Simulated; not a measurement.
# H2Lu, r2SCAN: a self-consistent calculation at fixed positions

Program: an electronic-structure code (development build), plane waves with its own PAW datasets. The cell is a known structure type with other elements put in, at an estimated volume. It was generated, and needn't be a real material.

## Input

Lengths are in Å, energies in eV and positions fractional. Keys for the starting density, mixing and convergence are left out.

```yaml
crystal:
  lattice:
    - [-1.798869, 1.798869, 2.255569]
    - [1.798869, -1.798869, 2.255569]
    - [1.798869, 1.798869, -2.255569]
  atoms:
    - { symbol: H, position: [0.75, 0.25, 0.5] }
    - { symbol: H, position: [0.25, 0.75, 0.5] }
    - { symbol: Lu, position: [0.0, 0.0, 0.0] }
kpoints:
  mp_grid: { grid: [6, 6, 7], shift: [0.5, 0.5, 0.5] }
magnetization:
  spin_polarized: false
scf:
  occupations: { method: fermi_dirac }
  lower_state_search: "off"
hamiltonian:
  pseudopotentials: { kind: paw }
  xc: r2scan
basis:
  ecutwfc: 500
```

## Result

- Free energy: -14777.7769 eV per cell, -4925.9256 eV per atom (its zero depends on the PAW datasets)
- Energy extrapolated to zero smearing: -14777.7693 eV per cell
- Valence electrons: 27
- k-points at the start of the run: 75
- Spin: not polarised

Electrons near each atom are the smooth valence density's integral over a sphere (radii in Å: H 0.66, Lu 1.40). The spheres may overlap, only waves up to 11 Å⁻¹ are summed, and the values aren't ionic charges.

| Atom | Electrons |
|---|---|
| H 1 | 0.74 |
| H 2 | 0.74 |
| Lu 3 | 23.03 |

Long-wave Fourier components of the smooth valence density, as the integral over the cell of the density times exp(-iG·r), in electrons:

| h k l | d, Å | Re | Im |
|---|---|---|---|
| 0 1 0 | 2.813 | 16.5 | 0.00 |
| 0 1 -1 | 2.813 | 16.5 | 0.00 |
| 1 0 0 | 2.813 | 16.5 | 0.00 |
| 1 0 -1 | 2.813 | 16.5 | 0.00 |
| 0 0 1 | 2.544 | 14.2 | 0.00 |
| 1 -1 0 | 2.544 | 14.2 | 0.00 |
| 1 1 -1 | 2.256 | 12.9 | 0.00 |
| 1 -1 1 | 1.799 | 12.0 | 0.00 |
| 1 -1 -1 | 1.799 | 12.0 | 0.00 |
| 0 2 -1 | 1.688 | 11.0 | 0.00 |
| 1 1 0 | 1.688 | 11.0 | 0.00 |
| 1 1 -2 | 1.688 | 11.0 | 0.00 |
| 2 0 -1 | 1.688 | 11.0 | 0.00 |
| 0 1 1 | 1.516 | 8.72 | 0.00 |

This state isn't known to be the ground state.
